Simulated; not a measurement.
# S2O8H4, r2SCAN: a self-consistent calculation at fixed positions

Program: an electronic-structure code (development build), plane waves with its own PAW datasets. The cell is strained, with displaced atoms. It was generated, and needn't be a real material.

## Input

Lengths are in Å, energies in eV and positions fractional. Keys for the starting density, mixing and convergence are left out.

```yaml
crystal:
  lattice:
    - [0.002889, 4.642645, -0.118245]
    - [4.015872, -2.318806, -0.076251]
    - [-0.684829, 2.521491, -7.990941]
  atoms:
    - { symbol: S, position: [0.072501, 0.75201, 0.756158] }
    - { symbol: S, position: [0.931124, 0.251855, 0.246784] }
    - { symbol: O, position: [0.755094, 0.504844, 0.824171] }
    - { symbol: O, position: [0.074952, 0.99682, 0.676113] }
    - { symbol: O, position: [0.238943, 0.493075, 0.179927] }
    - { symbol: O, position: [0.92141, 0.006534, 0.324453] }
    - { symbol: O, position: [0.286138, 0.909754, 0.890921] }
    - { symbol: O, position: [0.262477, 0.599161, 0.615212] }
    - { symbol: O, position: [0.718008, 0.094506, 0.110275] }
    - { symbol: O, position: [0.730162, 0.41077, 0.390232] }
    - { symbol: H, position: [0.47983, 0.121952, 0.861078] }
    - { symbol: H, position: [0.235053, 0.382973, 0.6333] }
    - { symbol: H, position: [0.522255, 0.88245, 0.135984] }
    - { symbol: H, position: [0.772177, 0.607436, 0.363453] }
kpoints:
  mp_grid: { grid: [5, 5, 3], shift: [0.5, 0.0, 0.5] }
magnetization:
  spin_polarized: false
scf:
  occupations: { method: fermi_dirac }
  lower_state_search: "off"
hamiltonian:
  pseudopotentials: { kind: paw }
  xc: r2scan
basis:
  ecutwfc: 500
```

## Result

- Free energy: -6418.7413 eV per cell, -458.4815 eV per atom (its zero depends on the PAW datasets)
- Energy extrapolated to zero smearing: -6418.7413 eV per cell
- Valence electrons: 64
- k-points at the start of the run: 38
- Spin: not polarised

Electrons near each atom are the smooth valence density's integral over a sphere (radii in Å: S 1.32, O 0.95, H 0.66). The spheres may overlap, only waves up to 11 Å⁻¹ are summed, and the values aren't ionic charges.

| Atom | Electrons |
|---|---|
| S 1 | 10.47 |
| S 2 | 10.58 |
| O 3 | 6.14 |
| O 4 | 6.02 |
| O 5 | 6.20 |
| O 6 | 6.06 |
| O 7 | 6.05 |
| O 8 | 6.11 |
| O 9 | 6.04 |
| O 10 | 6.12 |
| H 11 | 1.08 |
| H 12 | 0.99 |
| H 13 | 1.08 |
| H 14 | 1.26 |

Long-wave Fourier components of the smooth valence density, as its integral over the cell times exp(-iG·r), in electrons:

| h k l | d, Å | Re | Im |
|---|---|---|---|
| 0 0 1 | 7.943 | 0.23 | 0.06 |
| 0 1 0 | 4.014 | 0.05 | -0.07 |
| 0 0 2 | 3.971 | -15.6 | 0.25 |
| 1 -1 1 | 3.952 | 11.1 | -0.05 |
| 1 0 1 | 3.917 | 6.23 | -0.16 |
| 1 0 0 | 3.885 | 11.1 | 0.10 |
| 1 -1 0 | 3.823 | -5.92 | -0.12 |
| 0 1 -1 | 3.661 | 17.4 | -0.31 |
| 0 1 1 | 3.509 | -7.26 | 0.06 |
| 1 -1 2 | 3.309 | 15.7 | -0.20 |
| 1 0 2 | 3.231 | -22.0 | 0.05 |
| 1 0 -1 | 3.177 | -15.0 | 0.07 |
| 1 -1 -1 | 3.093 | -21.4 | 0.15 |
| 0 1 -2 | 2.901 | 0.54 | 0.23 |

This state isn't known to be the ground state.
